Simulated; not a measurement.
# BiRb2NaF6, PBE: a self-consistent calculation at fixed positions

Program: an electronic-structure code (development build), plane waves with its own PAW datasets. The cell is strained, with displaced atoms. It was generated, and needn't be a real material.

## Input

Lengths are in Å, energies in eV and positions fractional. Keys for the starting density, mixing and convergence are left out.

```yaml
crystal:
  lattice:
    - [-0.028686, 4.523443, 4.583862]
    - [4.565834, 0.014696, 4.54048]
    - [4.548112, 4.462338, 0.032418]
  atoms:
    - { symbol: Bi, position: [0.014118, 0.008336, 0.998532], spin: 0.1 }
    - { symbol: Rb, position: [0.213039, 0.25969, 0.245417], spin: 0.1 }
    - { symbol: Rb, position: [0.747202, 0.769465, 0.753334], spin: 0.1 }
    - { symbol: Na, position: [0.502497, 0.500853, 0.491568], spin: 0.1 }
    - { symbol: F, position: [0.76957, 0.228508, 0.23384], spin: 0.1 }
    - { symbol: F, position: [0.216901, 0.772708, 0.236458], spin: 0.1 }
    - { symbol: F, position: [0.247255, 0.764051, 0.74237], spin: 0.1 }
    - { symbol: F, position: [0.756614, 0.232199, 0.780675], spin: 0.1 }
    - { symbol: F, position: [0.252972, 0.23005, 0.768607], spin: 0.1 }
    - { symbol: F, position: [0.726522, 0.794322, 0.247223], spin: 0.1 }
kpoints:
  mp_grid: { grid: [4, 4, 4], shift: [0.0, 0.0, 0.5] }
magnetization:
  spin_polarized: true
scf:
  occupations: { method: fermi_dirac, width: 0.0561 }
hamiltonian:
  pseudopotentials: { kind: paw }
  xc: pbe
basis:
  ecutwfc: 420
total_charge: -1.0
```

## Result

- Free energy: -25267.4988 eV per cell, -2526.7499 eV per atom (its zero depends on the PAW datasets)
- Energy extrapolated to zero smearing: -25267.4852 eV per cell
- Valence electrons: 85
- k-points at the start of the run: 32
- Spin: collinear, with every site's spin moment under 0.01 μB

Electrons near each atom are the smooth valence density's integral over a sphere (radii in Å: Bi 1.40, Rb 1.40, Na 1.40, F 0.96). The spheres may overlap, only waves up to 11 Å⁻¹ are summed, and the values aren't ionic charges.

| Atom | Electrons |
|---|---|
| Bi 1 | 13.17 |
| Rb 2 | 7.48 |
| Rb 3 | 7.48 |
| Na 4 | 8.36 |
| F 5 | 6.74 |
| F 6 | 6.78 |
| F 7 | 6.70 |
| F 8 | 6.73 |
| F 9 | 6.74 |
| F 10 | 6.70 |

Long-wave Fourier components of the smooth valence density, as its integral over the cell times exp(-iG·r), in electrons:

| h k l | d, Å | Re | Im |
|---|---|---|---|
| 1 0 0 | 5.287 | 6.57 | -0.68 |
| 1 1 1 | 5.242 | 4.84 | -1.68 |
| 0 1 0 | 5.219 | 9.83 | -0.74 |
| 0 0 1 | 5.192 | 7.06 | -0.37 |
| 0 1 1 | 4.571 | 19.0 | -2.76 |
| 1 1 0 | 4.545 | 19.1 | -1.42 |
| 1 0 1 | 4.485 | 19.5 | -1.96 |
| 1 0 -1 | 3.227 | 12.9 | 1.49 |
| 2 1 1 | 3.220 | 12.7 | -1.49 |
| 1 2 1 | 3.220 | 13.2 | -1.05 |
| 1 -1 0 | 3.218 | 12.7 | 2.87 |
| 1 1 2 | 3.185 | 13.0 | -2.22 |
| 0 1 -1 | 3.166 | 13.3 | -2.48 |
| 1 -1 -1 | 2.764 | -2.77 | 0.09 |

This state isn't known to be the ground state.
